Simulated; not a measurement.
# Li4Ir4B4, a composed functional: a self-consistent calculation at fixed positions

Program: an electronic-structure code (development build), plane waves with its own PAW datasets. The cell is strained, with displaced atoms. It was generated, and needn't be a real material.

## Input

Lengths are in Å, energies in eV and positions fractional. Keys for the starting density, mixing and convergence are left out.

```yaml
crystal:
  lattice:
    - [-0.017292, 4.665364, 2.965494]
    - [-0.034539, -4.806464, 3.176684]
    - [5.372271, 0.08041, -3.115436]
  atoms:
    - { symbol: Li, position: [0.517473, 0.505098, 0.0104] }
    - { symbol: Li, position: [0.974915, 0.537446, 0.50143] }
    - { symbol: Li, position: [0.020996, 0.491554, 0.002037] }
    - { symbol: Li, position: [0.01331, 0.030845, 0.521785] }
    - { symbol: Ir, position: [0.536123, 0.275523, 0.552141] }
    - { symbol: Ir, position: [0.24151, 0.008158, 0.958954] }
    - { symbol: Ir, position: [0.488848, 0.724201, 0.459799] }
    - { symbol: Ir, position: [0.75572, 0.027066, 0.005495] }
    - { symbol: B, position: [0.16802, 0.258144, 0.20729] }
    - { symbol: B, position: [0.561199, 0.984066, 0.264017] }
    - { symbol: B, position: [0.803473, 0.672154, 0.742666] }
    - { symbol: B, position: [0.47208, 0.044945, 0.759198] }
kpoints:
  mp_grid: { grid: [4, 4, 4], shift: [0.5, 0.0, 0.0] }
magnetization:
  spin_polarized: false
scf:
  occupations: { method: fermi_dirac, width: 0.0561 }
  lower_state_search: "off"
hamiltonian:
  pseudopotentials: { kind: paw }
  xc: { exchange: r2scan, correlation: pbesol }
basis:
  ecutwfc: 500
```

## Result

- Free energy: -49302.7469 eV per cell, -4108.5622 eV per atom (its zero depends on the PAW datasets)
- Energy extrapolated to zero smearing: -49302.7376 eV per cell
- Valence electrons: 92
- k-points at the start of the run: 32
- Spin: not polarised

Electrons near each atom are the smooth valence density's integral over a sphere (radii in Å: Li 1.40, Ir 1.40, B 1.15). The spheres may overlap, only waves up to 11 Å⁻¹ are summed, and the values aren't ionic charges.

| Atom | Electrons |
|---|---|
| Li 1 | 2.87 |
| Li 2 | 3.03 |
| Li 3 | 2.95 |
| Li 4 | 2.88 |
| Ir 5 | 16.41 |
| Ir 6 | 16.46 |
| Ir 7 | 16.11 |
| Ir 8 | 16.56 |
| B 9 | 3.31 |
| B 10 | 2.93 |
| B 11 | 3.31 |
| B 12 | 3.49 |

Long-wave Fourier components of the smooth valence density, as its integral over the cell times exp(-iG·r), in electrons:

| h k l | d, Å | Re | Im |
|---|---|---|---|
| 0 0 1 | 5.346 | 1.18 | 4.43 |
| 0 1 -1 | 4.749 | 21.4 | -6.54 |
| 1 -1 0 | 4.732 | -0.47 | -0.83 |
| 0 1 0 | 4.689 | 21.0 | -3.59 |
| 1 0 -1 | 4.585 | 22.2 | -1.76 |
| 1 0 0 | 4.542 | -22.9 | 2.80 |
| 1 -1 1 | 3.549 | 13.6 | 0.83 |
| 1 -1 -1 | 3.538 | -14.3 | 1.37 |
| 1 1 -1 | 3.068 | -1.31 | 0.38 |
| 0 1 -2 | 2.972 | 21.1 | -5.77 |
| 0 1 1 | 2.929 | 22.0 | -1.13 |
| 1 0 -2 | 2.928 | -16.6 | 1.87 |
| 1 0 1 | 2.895 | 15.8 | -2.18 |
| 1 -2 1 | 2.769 | -17.7 | 0.74 |

This state isn't known to be the ground state.
